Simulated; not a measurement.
# Cu4Ge8Ru4, a composed functional: a self-consistent calculation at fixed positions

Program: an electronic-structure code (development build), plane waves with its own PAW datasets. The cell is a known structure type with other elements put in, at an estimated volume. It was generated, and needn't be a real material.

## Input

Lengths are in Å, energies in eV and positions fractional. Keys for the starting density, mixing and convergence are left out.

```yaml
crystal:
  lattice:
    - [0.0, 0.0, 8.32523656]
    - [4.00578818, 0.0, 0.0]
    - [2.00289358, 7.54344656, -4.16261828]
  atoms:
    - { symbol: Cu, position: [0.2543, 0.0, 0.0] }
    - { symbol: Cu, position: [0.7457, 0.0, 0.0] }
    - { symbol: Ge, position: [0.0866, 0.4134, 0.1732] }
    - { symbol: Ge, position: [0.9134, 0.5866, 0.8268] }
    - { symbol: Ge, position: [0.5768, 0.4232, 0.1536] }
    - { symbol: Ge, position: [0.4232, 0.5768, 0.8464] }
    - { symbol: Cu, position: [0.7176, 0.7824, 0.4352] }
    - { symbol: Cu, position: [0.2824, 0.2176, 0.5648] }
    - { symbol: Ge, position: [0.6371, 0.2059, 0.5882] }
    - { symbol: Ge, position: [0.0489, 0.7941, 0.4118] }
    - { symbol: Ge, position: [0.3629, 0.7941, 0.4118] }
    - { symbol: Ge, position: [0.9511, 0.2059, 0.5882] }
    - { symbol: Ru, position: [0.3761, 0.3554, 0.2892] }
    - { symbol: Ru, position: [0.0869, 0.6446, 0.7108] }
    - { symbol: Ru, position: [0.6239, 0.6446, 0.7108] }
    - { symbol: Ru, position: [0.9131, 0.3554, 0.2892] }
kpoints:
  mp_grid: { grid: [3, 5, 3], shift: [0.0, 0.5, 0.0] }
magnetization:
  spin_polarized: false
scf:
  occupations: { method: fermi_dirac }
  lower_state_search: "off"
hamiltonian:
  pseudopotentials: { kind: paw }
  xc:
    exchange: { pbe: { weight: 1.0, kappa: 0.783, mu: 0.21 } }
    correlation: pbe
basis:
  ecutwfc: 420
```

## Result

- Free energy: -84283.6143 eV per cell, -5267.7259 eV per atom (its zero depends on the PAW datasets)
- Energy extrapolated to zero smearing: -84283.4625 eV per cell
- Valence electrons: 252
- k-points at the start of the run: 16
- Spin: not polarised

Electrons near each atom are the smooth valence density's integral over a sphere (radii in Å: Cu 1.40, Ge 1.40, Ru 1.40). The spheres may overlap, only waves up to 11 Å⁻¹ are summed, and the values aren't ionic charges.

| Atom | Electrons |
|---|---|
| Cu 1 | 18.14 |
| Cu 2 | 18.14 |
| Ge 3 | 13.83 |
| Ge 4 | 13.83 |
| Ge 5 | 13.08 |
| Ge 6 | 13.08 |
| Cu 7 | 18.44 |
| Cu 8 | 18.44 |
| Ge 9 | 13.58 |
| Ge 10 | 13.58 |
| Ge 11 | 13.58 |
| Ge 12 | 13.58 |
| Ru 13 | 15.83 |
| Ru 14 | 15.83 |
| Ru 15 | 15.83 |
| Ru 16 | 15.83 |

Long-wave Fourier components of the smooth valence density, as its integral over the cell times exp(-iG·r), in electrons:

| h k l | d, Å | Re | Im |
|---|---|---|---|
| 0 0 1 | 7.543 | -28.7 | 0.00 |
| 1 0 0 | 7.289 | 2.92 | 0.00 |
| 1 0 -1 | 7.289 | 2.92 | 0.00 |
| 1 0 1 | 4.305 | -10.2 | 0.00 |
| 1 0 -2 | 4.305 | -10.2 | 0.00 |
| 2 0 -1 | 4.163 | -20.2 | 0.00 |
| 0 1 0 | 3.872 | -16.6 | 0.00 |
| 0 1 1 | 3.872 | -16.6 | 0.00 |
| 0 0 2 | 3.772 | 12.3 | 0.00 |
| 2 0 0 | 3.644 | -13.3 | 0.00 |
| 2 0 -2 | 3.644 | -13.3 | 0.00 |
| 1 1 0 | 3.610 | -14.0 | 0.00 |
| 1 -1 -1 | 3.610 | -14.0 | 0.00 |
| 1 1 1 | 3.256 | 11.2 | 0.00 |

This state isn't known to be the ground state.
